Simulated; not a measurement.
# FeF6Rb2K, a composed functional: a self-consistent calculation at fixed positions

Program: an electronic-structure code (development build), plane waves with its own PAW datasets. The cell is strained, with displaced atoms. It was generated, and needn't be a real material.

## Input

Lengths are in Å, energies in eV and positions fractional. Keys for the starting density, mixing and convergence are left out.

```yaml
crystal:
  lattice:
    - [0.014706, 4.539096, 4.642075]
    - [4.232902, 0.089731, 4.56705]
    - [4.227762, 4.458932, 0.09487]
  atoms:
    - { symbol: Fe, position: [0.998322, 0.971592, 0.052084] }
    - { symbol: F, position: [0.788695, 0.22535, 0.191037] }
    - { symbol: F, position: [0.189853, 0.790977, 0.24544] }
    - { symbol: F, position: [0.224468, 0.778876, 0.809054] }
    - { symbol: F, position: [0.7836, 0.238137, 0.78431] }
    - { symbol: F, position: [0.180331, 0.231574, 0.821054] }
    - { symbol: F, position: [0.803843, 0.761562, 0.214214] }
    - { symbol: Rb, position: [0.244736, 0.255514, 0.265456] }
    - { symbol: Rb, position: [0.746542, 0.770143, 0.710914] }
    - { symbol: K, position: [0.471463, 0.544453, 0.488386] }
kpoints:
  mp_grid: { grid: [2, 2, 2], shift: [0, 0, 0] }
magnetization:
  spin_polarized: false
scf:
  occupations: { method: fermi_dirac }
hamiltonian:
  pseudopotentials: { kind: paw }
  xc:
    exchange: pbe
    correlation: pbe
    exx: { coeff: 0.388, omega: 0.22 }
basis:
  ecutwfc: 420
```

## Result

The hybrid ran on the mesh above. Its free energy and density were then corrected to a 4×4×4 mesh, by adding the change that a PBE run showed between the two meshes.

- Free energy: -17414.9472 eV per cell, -1741.4947 eV per atom (its zero depends on the PAW datasets)
- Valence electrons: 85
- k-points at the start of the run: 8
- Spin: not polarised

Electrons near each atom are the smooth valence density's integral over a sphere (radii in Å: Fe 1.40, F 0.96, Rb 1.40, K 1.40). The spheres may overlap, only waves up to 11 Å⁻¹ are summed, and the values aren't ionic charges.

| Atom | Electrons |
|---|---|
| Fe 1 | 17.37 |
| F 2 | 6.84 |
| F 3 | 6.85 |
| F 4 | 6.79 |
| F 5 | 6.73 |
| F 6 | 6.75 |
| F 7 | 6.78 |
| Rb 8 | 7.45 |
| Rb 9 | 7.45 |
| K 10 | 7.92 |

Long-wave Fourier components of the smooth valence density, as its integral over the cell times exp(-iG·r), in electrons:

| h k l | d, Å | Re | Im |
|---|---|---|---|
| 1 1 1 | 5.158 | 17.6 | -2.21 |
| 1 0 0 | 5.135 | 18.3 | -0.61 |
| 0 1 0 | 5.028 | 12.8 | 3.95 |
| 0 0 1 | 5.021 | 14.4 | -5.47 |
| 1 1 0 | 4.555 | 21.7 | 0.83 |
| 1 0 1 | 4.452 | 20.7 | -4.85 |
| 0 1 1 | 4.223 | 21.5 | -6.45 |
| 2 1 1 | 3.245 | 17.4 | -1.23 |
| 0 1 -1 | 3.125 | 13.3 | 0.85 |
| 1 2 1 | 3.104 | 15.2 | -2.93 |
| 1 0 -1 | 3.090 | 17.5 | 4.88 |
| 1 1 2 | 3.067 | 15.6 | -3.19 |
| 1 -1 0 | 3.061 | 14.6 | 0.16 |
| 2 2 1 | 2.753 | 6.27 | 0.22 |

This state isn't known to be the ground state.
